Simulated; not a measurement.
# Ni3Si, LDA with spin-orbit coupling: a self-consistent calculation at fixed positions

Program: an electronic-structure code (development build), plane waves with its own PAW datasets. The cell is a known structure type with other elements put in, at an estimated volume. It was generated, and needn't be a real material.

## Input

Lengths are in Å, energies in eV and positions fractional. Keys for the starting density, mixing and convergence are left out.

```yaml
crystal:
  lattice:
    - [0.0, 2.789965, 2.789965]
    - [2.789965, 0.0, 2.789965]
    - [2.789965, 2.789965, 0.0]
  atoms:
    - { symbol: Ni, position: [0.5, 0.5, 0.5], spin: 2, spin_axis: [0.70711, 0.70711, 0.0] }
    - { symbol: Ni, position: [0.25, 0.25, 0.25], spin: 2, spin_axis: [0.70711, 0.70711, 0.0] }
    - { symbol: Ni, position: [0.75, 0.75, 0.75], spin: 2, spin_axis: [0.70711, 0.70711, 0.0] }
    - { symbol: Si, position: [0.0, 0.0, 0.0] }
kpoints:
  mp_grid: { grid: [6, 6, 6], shift: [0.0, 0.0, 0.0] }
magnetization:
  noncollinear: true
  spin_orbit: true
scf:
  occupations: { method: fermi_dirac }
hamiltonian:
  pseudopotentials: { kind: paw_fr }
  xc: lda
basis:
  ecutwfc: 420
```

## Result

- Free energy: -17931.3821 eV per cell, -4482.8455 eV per atom (its zero depends on the PAW datasets)
- Energy extrapolated to zero smearing: -17931.3295 eV per cell
- Valence electrons: 58
- k-points at the start of the run: 46
- Spin: spinor wavefunctions, with every site's spin moment under 0.01 μB

Electrons near each atom are the smooth valence density's integral over a sphere (radii in Å: Ni 1.38, Si 1.40). The spheres may overlap, only waves up to 11 Å⁻¹ are summed, and the values aren't ionic charges.

| Atom | Electrons |
|---|---|
| Ni 1 | 17.95 |
| Ni 2 | 18.02 |
| Ni 3 | 18.02 |
| Si 4 | 3.64 |

Long-wave Fourier components of the smooth valence density, as its integral over the cell times exp(-iG·r), in electrons:

| h k l | d, Å | Re | Im |
|---|---|---|---|
| 0 0 1 | 3.222 | -12.8 | 0.00 |
| 0 1 0 | 3.222 | -12.8 | 0.00 |
| 1 0 0 | 3.222 | -12.8 | 0.00 |
| 1 1 1 | 3.222 | -12.8 | 0.00 |
| 0 1 1 | 2.790 | -12.3 | 0.00 |
| 1 0 1 | 2.790 | -12.3 | 0.00 |
| 1 1 0 | 2.790 | -12.3 | 0.00 |
| 1 2 1 | 1.973 | 31.0 | 0.00 |
| 2 1 1 | 1.973 | 31.0 | 0.00 |
| 0 1 -1 | 1.973 | 31.0 | 0.00 |
| 1 0 -1 | 1.973 | 31.0 | 0.00 |
| 1 1 2 | 1.973 | 31.0 | 0.00 |
| 1 -1 0 | 1.973 | 31.0 | 0.00 |
| 0 1 2 | 1.682 | -9.08 | 0.00 |

This state isn't known to be the ground state.
